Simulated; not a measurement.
# Mn12Ce, revPBE: a self-consistent calculation at fixed positions

Program: an electronic-structure code (development build), plane waves with its own PAW datasets. The cell is a known structure type with other elements put in, at an estimated volume. It was generated, and needn't be a real material.

## Input

Lengths are in Å, energies in eV and positions fractional. Keys for the starting density, mixing and convergence are left out.

```yaml
crystal:
  lattice:
    - [0.0, 0.0, 4.74255]
    - [4.319108, -4.319108, 2.371275]
    - [4.319108, 4.319108, -2.371275]
  atoms:
    - { symbol: Mn, position: [0.5, 0.781, 0.781] }
    - { symbol: Mn, position: [0.281, 0.219, 0.781] }
    - { symbol: Mn, position: [0.5, 0.219, 0.219] }
    - { symbol: Mn, position: [0.719, 0.781, 0.219] }
    - { symbol: Mn, position: [0.5, 0.0, 0.5] }
    - { symbol: Mn, position: [0.5, 0.5, 0.0] }
    - { symbol: Mn, position: [0.0, 0.0, 0.5] }
    - { symbol: Mn, position: [0.0, 0.5, 0.0] }
    - { symbol: Ce, position: [0.0, 0.0, 0.0] }
    - { symbol: Mn, position: [0.0, 0.349, 0.349] }
    - { symbol: Mn, position: [0.349, 0.651, 0.349] }
    - { symbol: Mn, position: [0.0, 0.651, 0.651] }
    - { symbol: Mn, position: [0.651, 0.349, 0.651] }
kpoints:
  mp_grid: { grid: [4, 3, 3], shift: [0.5, 0.0, 0.0] }
magnetization:
  spin_polarized: false
scf:
  occupations: { method: fermi_dirac, width: 0.0816 }
  lower_state_search: "off"
hamiltonian:
  pseudopotentials: { kind: paw }
  xc: revpbe
basis:
  ecutwfc: 420
```

## Result

- Free energy: -53406.0190 eV per cell, -4108.1553 eV per atom (its zero depends on the PAW datasets)
- Energy extrapolated to zero smearing: -53405.7470 eV per cell
- Valence electrons: 192
- k-points at the start of the run: 12
- Spin: not polarised

Electrons near each atom are the smooth valence density's integral over a sphere (radii in Å: Mn 1.40, Ce 1.40). The spheres may overlap, only waves up to 11 Å⁻¹ are summed, and the values aren't ionic charges.

| Atom | Electrons |
|---|---|
| Mn 1 | 14.79 |
| Mn 2 | 14.79 |
| Mn 3 | 14.79 |
| Mn 4 | 14.79 |
| Mn 5 | 15.01 |
| Mn 6 | 15.01 |
| Mn 7 | 15.01 |
| Mn 8 | 15.01 |
| Ce 9 | 9.45 |
| Mn 10 | 14.56 |
| Mn 11 | 14.56 |
| Mn 12 | 14.56 |
| Mn 13 | 14.56 |

Long-wave Fourier components of the smooth valence density, as its integral over the cell times exp(-iG·r), in electrons:

| h k l | d, Å | Re | Im |
|---|---|---|---|
| 0 0 1 | 6.108 | -11.8 | 0.00 |
| 0 1 0 | 6.108 | -11.8 | 0.00 |
| 0 1 1 | 4.319 | -23.6 | 0.00 |
| 0 1 -1 | 4.319 | -23.6 | 0.00 |
| 1 0 0 | 4.157 | -11.9 | 0.00 |
| 1 0 -1 | 4.157 | -11.9 | 0.00 |
| 1 1 0 | 4.157 | -11.9 | 0.00 |
| 1 1 -1 | 4.157 | -11.9 | 0.00 |
| 0 0 2 | 3.054 | -5.70 | 0.00 |
| 0 2 0 | 3.054 | -5.70 | 0.00 |
| 1 0 1 | 2.995 | 0.95 | 0.00 |
| 1 0 -2 | 2.995 | 0.95 | 0.00 |
| 1 1 1 | 2.995 | 0.95 | 0.00 |
| 1 1 -2 | 2.995 | 0.95 | 0.00 |

This state isn't known to be the ground state.
